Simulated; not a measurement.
# Li2U2N4, a composed functional: a self-consistent calculation at fixed positions

Program: an electronic-structure code (development build), plane waves with its own PAW datasets. The cell matches entry 1532606 of the Crystallography Open Database, at 1.002 times its volume per atom.

## Input

Lengths are in Å, energies in eV and positions fractional. Keys for the starting density, mixing and convergence are left out.

```yaml
crystal:
  lattice:
    - [-2.19715122, 2.19715122, 5.52632956]
    - [2.19715122, -2.19715122, 5.52632956]
    - [2.19715122, 2.19715122, -5.52632956]
  atoms:
    - { symbol: Li, position: [0.625, 0.375, 0.25] }
    - { symbol: Li, position: [0.375, 0.625, 0.75] }
    - { symbol: U, position: [0.875, 0.125, 0.75] }
    - { symbol: U, position: [0.125, 0.875, 0.25] }
    - { symbol: "N", position: [0.33425, 0.08425, 0.25] }
    - { symbol: "N", position: [0.08425, 0.33425, 0.75] }
    - { symbol: "N", position: [0.66575, 0.91575, 0.75] }
    - { symbol: "N", position: [0.91575, 0.66575, 0.25] }
kpoints:
  mp_grid: { grid: [5, 5, 6], shift: [0.5, 0.5, 0.5] }
magnetization:
  spin_polarized: false
scf:
  occupations: { method: fermi_dirac }
  lower_state_search: "off"
hamiltonian:
  pseudopotentials: { kind: paw }
  xc: { exchange: b88, correlation: none }
basis:
  ecutwfc: 420
```

## Result

- Free energy: -29899.6626 eV per cell, -3737.4578 eV per atom (its zero depends on the PAW datasets)
- Energy extrapolated to zero smearing: -29899.4823 eV per cell
- Valence electrons: 54
- k-points at the start of the run: 45
- Spin: not polarised

Electrons near each atom are the smooth valence density's integral over a sphere (radii in Å: Li 1.40, U 1.40, N 1.02). The spheres may overlap, only waves up to 11 Å⁻¹ are summed, and the values aren't ionic charges.

| Atom | Electrons |
|---|---|
| Li 1 | 2.95 |
| Li 2 | 2.95 |
| U 3 | 11.19 |
| U 4 | 11.19 |
| N 5 | 4.96 |
| N 6 | 4.96 |
| N 7 | 4.96 |
| N 8 | 4.96 |

Long-wave Fourier components of the smooth valence density, as the integral over the cell of the density times exp(-iG·r), in electrons:

| h k l | d, Å | Re | Im |
|---|---|---|---|
| 0 1 0 | 4.083 | 11.4 | 0.00 |
| 0 1 -1 | 4.083 | -11.4 | 0.00 |
| 1 0 0 | 4.083 | 11.4 | 0.00 |
| 1 0 -1 | 4.083 | 11.4 | 0.00 |
| 1 2 -2 | 2.823 | 2.29 | 0.00 |
| 1 2 -1 | 2.823 | 2.29 | 0.00 |
| 2 1 -2 | 2.823 | 2.29 | 0.00 |
| 2 1 -1 | 2.823 | -2.29 | 0.00 |
| 2 2 -2 | 2.763 | -19.9 | 0.00 |
| 0 2 -1 | 2.708 | -1.38 | 0.00 |
| 1 1 0 | 2.708 | 1.38 | 0.00 |
| 1 1 -2 | 2.708 | -1.38 | 0.00 |
| 2 0 -1 | 2.708 | 1.38 | 0.00 |
| 1 -1 1 | 2.197 | -18.4 | 0.00 |

This state isn't known to be the ground state.
